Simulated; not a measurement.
# Gd2Cr4Si4, r2SCAN: a self-consistent calculation at fixed positions

Program: an electronic-structure code (development build), plane waves with its own PAW datasets. The cell is a known structure type with other elements put in, at an estimated volume. It was generated, and needn't be a real material.

## Input

Lengths are in Å, energies in eV and positions fractional. Keys for the starting density, mixing and convergence are left out.

```yaml
crystal:
  lattice:
    - [2.0738646, 3.59203752, 0.0]
    - [-2.0738646, 3.59203752, 0.0]
    - [0.0, 0.0, 13.15524199]
  atoms:
    - { symbol: Gd, position: [0.0, 0.0, 0.0], spin: 7.0 }
    - { symbol: Gd, position: [0.0, 0.0, 0.5], spin: 7.0 }
    - { symbol: Cr, position: [0.3333, 0.3334, 0.3216], spin: 3.0 }
    - { symbol: Cr, position: [0.3333, 0.3334, 0.8216], spin: 3.0 }
    - { symbol: Cr, position: [0.6667, 0.6666, 0.1784], spin: 3.0 }
    - { symbol: Cr, position: [0.6667, 0.6666, 0.6784], spin: 3.0 }
    - { symbol: Si, position: [0.3333, 0.3334, 0.13085], spin: 0.0 }
    - { symbol: Si, position: [0.3333, 0.3334, 0.63085], spin: 0.0 }
    - { symbol: Si, position: [0.6667, 0.6666, 0.36915], spin: 0.0 }
    - { symbol: Si, position: [0.6667, 0.6666, 0.86915], spin: 0.0 }
kpoints:
  mp_grid: { grid: [5, 5, 2], shift: [0.0, 0.0, 0.0] }
magnetization:
  spin_polarized: true
scf:
  occupations: { method: fermi_dirac }
hamiltonian:
  pseudopotentials: { kind: paw }
  xc: r2scan
basis:
  ecutwfc: 500
```

## Result

- Free energy: -34781.3572 eV per cell, -3478.1357 eV per atom (its zero depends on the PAW datasets)
- Energy extrapolated to zero smearing: -34781.2771 eV per cell
- Valence electrons: 108
- k-points at the start of the run: 18
- Spin: collinear
- Total spin moment of the cell: about 0.9 μB

Electrons near each atom are the smooth valence density's integral over a sphere (radii in Å: Gd 1.40, Cr 1.40, Si 1.40). The spheres may overlap, only waves up to 11 Å⁻¹ are summed, and the values aren't ionic charges. The spin moments are the program's own, from other spheres that don't overlap.

| Atom | Electrons | Spin moment, μB |
|---|---|---|
| Gd 1 | 15.71 | 7.07 |
| Gd 2 | 15.71 | 7.07 |
| Cr 3 | 13.26 | -3.17 |
| Cr 4 | 13.26 | -3.17 |
| Cr 5 | 13.26 | -3.17 |
| Cr 6 | 13.26 | -3.17 |
| Si 7 | 3.60 | 0.18 |
| Si 8 | 3.60 | 0.18 |
| Si 9 | 3.60 | 0.18 |
| Si 10 | 3.60 | 0.18 |

Long-wave Fourier components of the smooth valence density, as its integral over the cell times exp(-iG·r), in electrons:

| h k l | d, Å | Re | Im |
|---|---|---|---|
| 0 0 2 | 6.578 | -1.23 | 0.00 |
| 0 1 0 | 3.592 | -0.39 | 0.00 |
| 1 0 0 | 3.592 | -0.37 | 0.00 |
| 1 1 0 | 3.592 | -0.37 | 0.00 |
| 0 0 4 | 3.289 | 7.64 | 0.00 |
| 0 1 2 | 3.153 | 55.6 | 0.00 |
| 0 1 -2 | 3.153 | 11.9 | 0.00 |
| 1 0 2 | 3.153 | 55.6 | 0.00 |
| 1 0 -2 | 3.153 | 11.9 | 0.00 |
| 1 1 2 | 3.153 | 11.9 | 0.00 |
| 1 1 -2 | 3.153 | 55.6 | 0.00 |
| 0 1 4 | 2.426 | -5.25 | 0.00 |
| 0 1 -4 | 2.426 | 48.0 | 0.00 |
| 1 0 4 | 2.426 | -5.27 | 0.00 |

This state isn't known to be the ground state.
